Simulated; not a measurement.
# Ga2Na2P4Er4, r2SCAN +U: a self-consistent calculation at fixed positions

Program: an electronic-structure code (development build), plane waves with its own PAW datasets. The cell is a known structure type with other elements put in, at an estimated volume. It was generated, and needn't be a real material.

## Input

Lengths are in Å, energies in eV and positions fractional. Keys for the starting density, mixing and convergence are left out.

```yaml
crystal:
  lattice:
    - [0.0, 0.0, 6.015185]
    - [6.214407, 0.0, 0.0]
    - [3.107203, 6.808314, -3.007593]
  atoms:
    - { symbol: Ga, position: [0.75, 0.5, 0.0] }
    - { symbol: Ga, position: [0.25, 0.5, 0.0] }
    - { symbol: Na, position: [0.25, 0.0, 0.0] }
    - { symbol: Na, position: [0.75, 0.0, 0.0] }
    - { symbol: P, position: [0.59198, 0.60648, 0.18396] }
    - { symbol: P, position: [0.40802, 0.39352, 0.81604] }
    - { symbol: P, position: [0.90802, 0.79044, 0.81604] }
    - { symbol: P, position: [0.09198, 0.20956, 0.18396] }
    - { symbol: Er, position: [0.82476, 0.41737, 0.64952] }
    - { symbol: Er, position: [0.17524, 0.58263, 0.35048] }
    - { symbol: Er, position: [0.67524, 0.06689, 0.35048] }
    - { symbol: Er, position: [0.32476, 0.93311, 0.64952] }
kpoints:
  mp_grid: { grid: [3, 3, 3], shift: [0.0, 0.0, 0.0] }
magnetization:
  spin_polarized: false
scf:
  occupations: { method: fermi_dirac }
hamiltonian:
  pseudopotentials: { kind: paw }
  xc: r2scan
  hubbard:
    projectors: all-electron-ortho-atomic
    sites: [{ species: Er, l: f, u_eff: 3.85 }]
basis:
  ecutwfc: 500
```

## Result

- Free energy: -61983.9054 eV per cell, -5165.3254 eV per atom (its zero depends on the PAW datasets)
- Energy extrapolated to zero smearing: -61983.8007 eV per cell
- Valence electrons: 152
- k-points at the start of the run: 8
- Spin: not polarised

Electrons near each atom are the smooth valence density's integral over a sphere (radii in Å: Ga 1.40, Na 1.40, P 1.39, Er 1.40). The spheres may overlap, only waves up to 11 Å⁻¹ are summed, and the values aren't ionic charges.

| Atom | Electrons |
|---|---|
| Ga 1 | 12.62 |
| Ga 2 | 12.62 |
| Na 3 | 8.59 |
| Na 4 | 8.59 |
| P 5 | 4.69 |
| P 6 | 4.69 |
| P 7 | 4.69 |
| P 8 | 4.69 |
| Er 9 | 20.04 |
| Er 10 | 20.04 |
| Er 11 | 20.04 |
| Er 12 | 20.04 |

Eigenvalues of the Hubbard occupation matrices (for one spin):

- Er 9 4f: 0.00 0.99 0.99 0.99 1.00 1.00 1.00
- Er 10 4f: 0.00 0.99 0.99 0.99 1.00 1.00 1.00
- Er 11 4f: 0.00 0.99 0.99 0.99 1.00 1.00 1.00
- Er 12 4f: 0.00 0.99 0.99 0.99 1.00 1.00 1.00

Long-wave Fourier components of the smooth valence density, as its integral over the cell times exp(-iG·r), in electrons:

| h k l | d, Å | Re | Im |
|---|---|---|---|
| 0 0 1 | 6.808 | 0.07 | 0.00 |
| 0 1 0 | 5.654 | -9.33 | 0.00 |
| 0 1 1 | 5.654 | -9.33 | 0.00 |
| 0 1 -1 | 3.665 | -8.28 | 0.00 |
| 0 1 2 | 3.665 | -8.28 | 0.00 |
| 1 -1 0 | 3.649 | -43.5 | 0.00 |
| 1 1 1 | 3.649 | 43.5 | 0.00 |
| 1 1 -1 | 3.649 | -43.5 | 0.00 |
| 1 -1 -2 | 3.649 | 43.5 | 0.00 |
| 0 0 2 | 3.404 | 8.04 | 0.00 |
| 0 2 1 | 3.107 | -33.7 | 0.00 |
| 2 0 -1 | 3.008 | 34.3 | 0.00 |
| 0 2 0 | 2.827 | 61.4 | 0.00 |
| 0 2 2 | 2.827 | 61.4 | 0.00 |

This state isn't known to be the ground state.
